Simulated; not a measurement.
# Ag2Yb2Se4, PBE: a self-consistent calculation at fixed positions

Program: an electronic-structure code (development build), plane waves with its own PAW datasets. The cell is a known structure type with other elements put in, then strained and with its atoms displaced. It was generated, and needn't be a real material.

## Input

Lengths are in Å, energies in eV and positions fractional. Keys for the starting density, mixing and convergence are left out.

```yaml
crystal:
  lattice:
    - [-0.000126, 5.446279, -0.000823]
    - [5.445849, -0.000126, 0.000425]
    - [2.722394, 2.723983, -5.999952]
  atoms:
    - { symbol: Ag, position: [0.425159, 0.481273, 0.039152] }
    - { symbol: Ag, position: [0.211437, 0.746141, 0.507413] }
    - { symbol: Yb, position: [0.002244, 0.985671, 0.021123] }
    - { symbol: Yb, position: [0.82926, 0.249305, 0.449407] }
    - { symbol: Se, position: [0.247965, 0.258764, 0.469515] }
    - { symbol: Se, position: [0.021346, 0.532061, 0.915609] }
    - { symbol: Se, position: [0.43158, 0.942813, 0.093786] }
    - { symbol: Se, position: [0.746576, 0.688095, 0.52719] }
kpoints:
  mp_grid: { grid: [4, 4, 3], shift: [0.5, 0.5, 0.5] }
magnetization:
  spin_polarized: false
scf:
  occupations: { method: fermi_dirac }
  lower_state_search: "off"
hamiltonian:
  pseudopotentials: { kind: paw }
  xc: pbe
basis:
  ecutwfc: 420
```

## Result

- Free energy: -64652.8994 eV per cell, -8081.6124 eV per atom (its zero depends on the PAW datasets)
- Energy extrapolated to zero smearing: -64652.7370 eV per cell
- Valence electrons: 150
- k-points at the start of the run: 24
- Spin: not polarised

Electrons near each atom are the smooth valence density's integral over a sphere (radii in Å: Ag 1.40, Yb 1.40, Se 1.40). The spheres may overlap, only waves up to 11 Å⁻¹ are summed, and the values aren't ionic charges.

| Atom | Electrons |
|---|---|
| Ag 1 | 18.07 |
| Ag 2 | 18.26 |
| Yb 3 | 22.10 |
| Yb 4 | 22.26 |
| Se 5 | 15.34 |
| Se 6 | 15.21 |
| Se 7 | 15.22 |
| Se 8 | 15.18 |

Long-wave Fourier components of the smooth valence density, as its integral over the cell times exp(-iG·r), in electrons:

| h k l | d, Å | Re | Im |
|---|---|---|---|
| 0 0 1 | 6.000 | -3.53 | -13.9 |
| 1 0 1 | 4.960 | -8.17 | -3.42 |
| 0 1 0 | 4.959 | -2.69 | 2.30 |
| 1 0 0 | 4.959 | 20.5 | -13.0 |
| 0 1 1 | 4.959 | -1.01 | -3.01 |
| 1 -1 0 | 3.851 | 0.93 | 3.54 |
| 1 1 1 | 3.851 | -0.17 | 3.93 |
| 1 -1 1 | 3.241 | 19.4 | -1.36 |
| 1 1 2 | 3.241 | 18.7 | -5.19 |
| 1 1 0 | 3.241 | 15.2 | -4.48 |
| 1 -1 -1 | 3.240 | 10.7 | 0.64 |
| 1 0 2 | 3.224 | 9.32 | 16.7 |
| 0 1 -1 | 3.224 | 17.5 | 20.5 |
| 0 1 2 | 3.224 | 19.2 | -15.2 |

This state isn't known to be the ground state.
